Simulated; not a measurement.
# Rh6O2, r2SCAN: a self-consistent calculation at fixed positions

Program: an electronic-structure code (development build), plane waves with its own PAW datasets. The cell is a known structure type with other elements put in, at an estimated volume. It was generated, and needn't be a real material.

## Input

Lengths are in Å, energies in eV and positions fractional. Keys for the starting density, mixing and convergence are left out.

```yaml
crystal:
  lattice:
    - [0.0, 5.434217, 0.0]
    - [4.735815, -2.717109, 0.0]
    - [-1.475309, 2.717109, -4.539145]
  atoms:
    - { symbol: Rh, position: [0.7369, 0.0, 0.0] }
    - { symbol: Rh, position: [0.2631, 0.0, 0.0] }
    - { symbol: Rh, position: [0.30765, 0.1744, 0.5591] }
    - { symbol: Rh, position: [0.69235, 0.8256, 0.4409] }
    - { symbol: Rh, position: [0.17873, 0.55276, 0.1953] }
    - { symbol: Rh, position: [0.82127, 0.44724, 0.8047] }
    - { symbol: O, position: [0.34131, 0.91264, 0.23002] }
    - { symbol: O, position: [0.65869, 0.08736, 0.76998] }
kpoints:
  mp_grid: { grid: [4, 4, 4], shift: [0.0, 0.5, 0.0] }
magnetization:
  spin_polarized: false
scf:
  occupations: { method: fermi_dirac }
  lower_state_search: "off"
hamiltonian:
  pseudopotentials: { kind: paw }
  xc: r2scan
basis:
  ecutwfc: 500
```

## Result

- Free energy: -39615.4225 eV per cell, -4951.9278 eV per atom (its zero depends on the PAW datasets)
- Energy extrapolated to zero smearing: -39615.3335 eV per cell
- Valence electrons: 114
- k-points at the start of the run: 20
- Spin: not polarised

Electrons near each atom are the smooth valence density's integral over a sphere (radii in Å: Rh 1.40, O 0.95). The spheres may overlap, only waves up to 11 Å⁻¹ are summed, and the values aren't ionic charges.

| Atom | Electrons |
|---|---|
| Rh 1 | 17.02 |
| Rh 2 | 17.02 |
| Rh 3 | 16.83 |
| Rh 4 | 16.83 |
| Rh 5 | 16.84 |
| Rh 6 | 16.84 |
| O 7 | 6.41 |
| O 8 | 6.41 |

Long-wave Fourier components of the smooth valence density, as its integral over the cell times exp(-iG·r), in electrons:

| h k l | d, Å | Re | Im |
|---|---|---|---|
| 0 0 1 | 4.539 | 12.3 | 0.00 |
| 0 1 0 | 4.504 | 22.5 | 0.00 |
| 1 0 0 | 4.439 | -5.51 | 0.00 |
| 1 -1 1 | 4.439 | -5.51 | 0.00 |
| 1 0 1 | 3.896 | -11.6 | 0.00 |
| 1 -1 0 | 3.896 | -11.6 | 0.00 |
| 0 1 -1 | 3.846 | -13.4 | 0.00 |
| 0 1 1 | 2.794 | 22.6 | 0.00 |
| 1 0 -1 | 2.745 | 23.9 | 0.00 |
| 1 -1 2 | 2.745 | 23.9 | 0.00 |
| 1 1 0 | 2.729 | -23.5 | 0.00 |
| 1 -2 1 | 2.729 | -23.5 | 0.00 |
| 2 -1 1 | 2.717 | 27.5 | 0.00 |
| 1 0 2 | 2.370 | -29.6 | 0.00 |

This state isn't known to be the ground state.
